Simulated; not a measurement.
# Co2Sb2, r2SCAN: a self-consistent calculation at fixed positions

Program: an electronic-structure code (development build), plane waves with its own PAW datasets. The cell is a known structure type with other elements put in, at an estimated volume. It was generated, and needn't be a real material.

## Input

Lengths are in Å, energies in eV and positions fractional. Keys for the starting density, mixing and convergence are left out.

```yaml
crystal:
  lattice:
    - [5.59624566, 2.79812283, 2.79812283]
    - [2.79812283, 5.59624566, 2.79812283]
    - [2.79812283, 2.79812283, 5.59624566]
  atoms:
    - { symbol: Co, position: [0.0, 0.0, 0.0], spin: 3.0 }
    - { symbol: Co, position: [0.5, 0.5, 0.5], spin: 3.0 }
    - { symbol: Sb, position: [0.25, 0.25, 0.25] }
    - { symbol: Sb, position: [0.75, 0.75, 0.75] }
kpoints:
  mp_grid: { grid: [5, 5, 5], shift: [0.0, 0.0, 0.0] }
magnetization:
  spin_polarized: true
scf:
  occupations: { method: gaussian, width: 0.0299 }
hamiltonian:
  pseudopotentials: { kind: paw }
  xc: r2scan
basis:
  ecutwfc: 500
```

## Result

- Free energy: -23259.3647 eV per cell, -5814.8412 eV per atom (its zero depends on the PAW datasets)
- Energy extrapolated to zero smearing: -23259.3641 eV per cell
- Valence electrons: 64
- k-points at the start of the run: 63 (the crystal's symmetry wasn't imposed)
- Spin: collinear
- Total spin moment of the cell: about 3.3 μB

Electrons near each atom are the smooth valence density's integral over a sphere (radii in Å: Co 1.39, Sb 1.40). The spheres may overlap, only waves up to 11 Å⁻¹ are summed, and the values aren't ionic charges. The spin moments are the program's own, from other spheres that don't overlap.

| Atom | Electrons | Spin moment, μB |
|---|---|---|
| Co 1 | 16.15 | 1.83 |
| Co 2 | 16.15 | 1.83 |
| Sb 3 | 13.04 | -0.10 |
| Sb 4 | 13.04 | -0.10 |

Long-wave Fourier components of the smooth valence density, as the integral over the cell of the density times exp(-iG·r), in electrons:

| h k l | d, Å | Re | Im |
|---|---|---|---|
| 2 2 2 | 3.231 | 7.24 | 0.00 |
| 0 1 1 | 3.231 | 7.22 | 0.00 |
| 1 0 1 | 3.231 | 7.22 | 0.00 |
| 1 1 0 | 3.231 | 7.21 | 0.00 |
| 2 1 1 | 2.798 | 40.8 | 0.00 |
| 1 1 2 | 2.798 | 40.6 | 0.00 |
| 1 2 1 | 2.798 | 40.8 | 0.00 |
| 3 3 2 | 1.979 | 30.6 | 0.00 |
| 1 0 -1 | 1.979 | 30.6 | 0.00 |
| 1 -1 0 | 1.979 | 30.5 | 0.00 |
| 2 3 3 | 1.979 | 30.6 | 0.00 |
| 3 2 3 | 1.979 | 30.6 | 0.00 |
| 0 1 -1 | 1.979 | 30.6 | 0.00 |
| 2 0 0 | 1.687 | 7.07 | 0.00 |

This state isn't known to be the ground state.
